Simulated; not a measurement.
# La4Br8, PBEsol: a self-consistent calculation at fixed positions

Program: an electronic-structure code (development build), plane waves with its own PAW datasets. The cell is a slab in vacuum. It was generated, and needn't be a real material.

## Input

Lengths are in Å, energies in eV and positions fractional. Keys for the starting density, mixing and convergence are left out.

```yaml
crystal:
  lattice:
    - [4.154551, 0.0, 0.0]
    - [2.08792, -3.573204, 0.0]
    - [0.0, 0.0, 43.09555532]
  atoms:
    - { symbol: La, position: [0.944711, 0.048801, 0.19723612] }
    - { symbol: La, position: [0.963233, 0.945841, 0.51999039] }
    - { symbol: La, position: [0.966643, 0.117558, 0.35513046] }
    - { symbol: La, position: [0.94456, 0.061702, 0.69219752] }
    - { symbol: Br, position: [0.302742, 0.439184, 0.23362834] }
    - { symbol: Br, position: [0.259337, 0.33174, 0.57001225] }
    - { symbol: Br, position: [0.719413, 0.715116, 0.39952964] }
    - { symbol: Br, position: [0.586034, 0.758742, 0.72821622] }
    - { symbol: Br, position: [0.340591, 0.375214, 0.47152833] }
    - { symbol: Br, position: [0.338077, 0.364963, 0.80276388] }
    - { symbol: Br, position: [0.718943, 0.561064, 0.29924829] }
    - { symbol: Br, position: [0.690399, 0.776727, 0.63505346] }
kpoints:
  mp_grid: { grid: [5, 5, 1], shift: [0.0, 0.5, 0.0] }
magnetization:
  spin_polarized: false
scf:
  occupations: { method: fermi_dirac }
  lower_state_search: "off"
hamiltonian:
  pseudopotentials: { kind: paw }
  xc: pbesol
efield:
  axis: 3
  dipole_correction: true
basis:
  ecutwfc: 420
```

## Result

- Free energy: -46551.0135 eV per cell, -3879.2511 eV per atom (its zero depends on the PAW datasets)
- Energy extrapolated to zero smearing: -46550.7386 eV per cell
- Valence electrons: 100
- k-points at the start of the run: 13
- Spin: not polarised

Electrons near each atom are the smooth valence density's integral over a sphere (radii in Å: La 1.40, Br 1.40). The spheres may overlap, only waves up to 11 Å⁻¹ are summed, and the values aren't ionic charges.

| Atom | Electrons |
|---|---|
| La 1 | 8.25 |
| La 2 | 8.13 |
| La 3 | 8.17 |
| La 4 | 8.21 |
| Br 5 | 6.20 |
| Br 6 | 6.02 |
| Br 7 | 6.09 |
| Br 8 | 6.16 |
| Br 9 | 6.06 |
| Br 10 | 5.77 |
| Br 11 | 6.03 |
| Br 12 | 5.99 |

Long-wave Fourier components of the smooth valence density, as its integral over the cell times exp(-iG·r), in electrons:

| h k l | d, Å | Re | Im |
|---|---|---|---|
| 0 0 1 | 43.096 | -41.3 | -4.62 |
| 0 0 2 | 21.548 | -21.0 | -4.13 |
| 0 0 3 | 14.365 | 0.93 | 1.73 |
| 0 0 4 | 10.774 | 10.8 | 6.59 |
| 0 0 5 | 8.619 | 2.32 | 6.57 |
| 0 0 6 | 7.183 | 11.4 | -19.9 |
| 0 0 7 | 6.157 | -13.4 | 6.85 |
| 0 0 8 | 5.387 | -6.68 | 7.70 |
| 0 0 9 | 4.788 | -1.76 | -2.58 |
| 0 0 10 | 4.310 | 13.4 | -3.45 |
| 0 0 11 | 3.918 | 5.43 | -1.68 |
| 1 1 0 | 3.596 | 3.72 | 4.17 |
| 0 0 12 | 3.591 | -12.4 | 5.31 |
| 1 0 0 | 3.587 | 8.12 | 4.95 |

This state isn't known to be the ground state.
